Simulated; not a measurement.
# F6ReK, r2SCAN: a self-consistent calculation at fixed positions

Program: an electronic-structure code (development build), plane waves with its own PAW datasets. The cell is a crystal's, with a point defect. It was generated, and needn't be a real material.

## Input

Lengths are in Å, energies in eV and positions fractional. Keys for the starting density, mixing and convergence are left out.

```yaml
crystal:
  lattice:
    - [2.951979, 5.404013, 0.071255]
    - [-2.809409, 5.321699, 0.014369]
    - [0.044616, 0.038773, 4.600014]
  atoms:
    - { symbol: F, position: [0.173191, 0.700626, 0.786512] }
    - { symbol: F, position: [0.191285, 0.147983, 0.767744] }
    - { symbol: F, position: [0.695297, 0.123956, 0.724794] }
    - { symbol: F, position: [0.846892, 0.363449, 0.235662] }
    - { symbol: F, position: [0.310666, 0.841632, 0.233134] }
    - { symbol: F, position: [0.851613, 0.831834, 0.208281] }
    - { symbol: Re, position: [0.988137, 0.035585, 0.957801] }
    - { symbol: K, position: [0.326526, 0.330877, 0.293531] }
kpoints:
  mp_grid: { grid: [4, 4, 4], shift: [0.5, 0.0, 0.5] }
magnetization:
  spin_polarized: false
scf:
  occupations: { method: fermi_dirac }
  lower_state_search: "off"
hamiltonian:
  pseudopotentials: { kind: paw }
  xc: r2scan
basis:
  ecutwfc: 500
```

## Result

- Free energy: -17282.6699 eV per cell, -2160.3337 eV per atom (its zero depends on the PAW datasets)
- Energy extrapolated to zero smearing: -17282.4968 eV per cell
- Valence electrons: 66
- k-points at the start of the run: 32
- Spin: not polarised

Electrons near each atom are the smooth valence density's integral over a sphere (radii in Å: F 0.96, Re 1.40, K 1.40). The spheres may overlap, only waves up to 11 Å⁻¹ are summed, and the values aren't ionic charges.

| Atom | Electrons |
|---|---|
| F 1 | 6.75 |
| F 2 | 6.72 |
| F 3 | 6.70 |
| F 4 | 6.64 |
| F 5 | 6.65 |
| F 6 | 6.65 |
| Re 7 | 13.76 |
| K 8 | 7.79 |

Long-wave Fourier components of the smooth valence density, as its integral over the cell times exp(-iG·r), in electrons:

| h k l | d, Å | Re | Im |
|---|---|---|---|
| 1 1 0 | 5.361 | 14.2 | 3.49 |
| 1 0 0 | 5.132 | 16.5 | -6.47 |
| 0 1 0 | 5.017 | 16.7 | -5.79 |
| 0 0 1 | 4.599 | 12.7 | -3.82 |
| 1 1 1 | 3.518 | 4.92 | 3.54 |
| 1 0 1 | 3.468 | 15.4 | 3.54 |
| 1 1 -1 | 3.463 | 14.1 | -8.75 |
| 0 1 -1 | 3.406 | 4.70 | -6.26 |
| 1 0 -1 | 3.384 | 7.36 | -2.61 |
| 0 1 1 | 3.374 | 13.5 | 10.7 |
| 2 1 0 | 3.075 | 1.94 | -2.16 |
| 1 2 0 | 3.000 | 2.39 | 4.58 |
| 1 -1 0 | 2.880 | 2.00 | 0.10 |
| 2 2 0 | 2.680 | -10.2 | -3.67 |

This state isn't known to be the ground state.
